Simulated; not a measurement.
# Os2O4, LDA +U with spin-orbit coupling: a self-consistent calculation at fixed positions

Program: an electronic-structure code (development build), plane waves with its own PAW datasets. The cell is a known structure type with other elements put in, at an estimated volume. It was generated, and needn't be a real material.

## Input

Lengths are in Å, energies in eV and positions fractional. Keys for the starting density, mixing and convergence are left out.

```yaml
crystal:
  lattice:
    - [4.55090813, 0.0, 0.0]
    - [0.0, 4.55090813, 0.0]
    - [0.0, 0.0, 2.99154709]
  atoms:
    - { symbol: Os, position: [0.0, 0.0, 0.0] }
    - { symbol: Os, position: [0.5, 0.5, 0.5] }
    - { symbol: O, position: [0.304, 0.304, 0.0] }
    - { symbol: O, position: [0.696, 0.696, 0.0] }
    - { symbol: O, position: [0.804, 0.196, 0.5] }
    - { symbol: O, position: [0.196, 0.804, 0.5] }
kpoints:
  mp_grid: { grid: [4, 4, 6], shift: [0.0, 0.0, 0.0] }
magnetization:
  noncollinear: true
  spin_orbit: true
scf:
  occupations: { method: fermi_dirac, width: 0.0243 }
hamiltonian:
  pseudopotentials: { kind: paw_fr }
  xc: lda
  hubbard:
    projectors: all-electron-ortho-atomic
    sites: [{ species: Os, l: d, u: 4.35, j: 0.69 }]
basis:
  ecutwfc: 420
```

## Result

- Free energy: -24503.7465 eV per cell, -4083.9577 eV per atom (its zero depends on the PAW datasets)
- Energy extrapolated to zero smearing: -24503.7459 eV per cell
- Valence electrons: 56
- k-points at the start of the run: 24
- Spin: spinor wavefunctions, with every site's spin moment under 0.01 μB

Electrons near each atom are the smooth valence density's integral over a sphere (radii in Å: Os 1.40, O 0.95). The spheres may overlap, only waves up to 11 Å⁻¹ are summed, and the values aren't ionic charges.

| Atom | Electrons |
|---|---|
| Os 1 | 15.70 |
| Os 2 | 15.70 |
| O 3 | 5.84 |
| O 4 | 5.84 |
| O 5 | 5.84 |
| O 6 | 5.84 |

Eigenvalues of the Hubbard occupation matrices (spin and orbital together):

- Os 1 5d: 0.37 0.37 0.38 0.38 0.39 0.39 0.93 0.93 0.98 0.98
- Os 2 5d: 0.37 0.37 0.38 0.38 0.39 0.39 0.93 0.93 0.98 0.98

Long-wave Fourier components of the smooth valence density, as its integral over the cell times exp(-iG·r), in electrons:

| h k l | d, Å | Re | Im |
|---|---|---|---|
| 1 1 0 | 3.218 | 21.1 | 0.00 |
| 1 -1 0 | 3.218 | 21.1 | 0.00 |
| 0 1 1 | 2.500 | 9.43 | 0.00 |
| 0 1 -1 | 2.500 | 9.43 | 0.00 |
| 1 0 1 | 2.500 | 9.43 | 0.00 |
| 1 0 -1 | 2.500 | 9.43 | 0.00 |
| 0 2 0 | 2.276 | 1.97 | 0.00 |
| 2 0 0 | 2.276 | 1.97 | 0.00 |
| 1 1 1 | 2.191 | -11.9 | 0.00 |
| 1 1 -1 | 2.191 | -11.9 | 0.00 |
| 1 -1 1 | 2.191 | 11.9 | 0.00 |
| 1 -1 -1 | 2.191 | 11.9 | 0.00 |
| 1 2 0 | 2.035 | 7.33 | 0.00 |
| 1 -2 0 | 2.035 | -7.33 | 0.00 |

A later search on this cell and these settings reached a lower state, so the state above isn't the ground state.
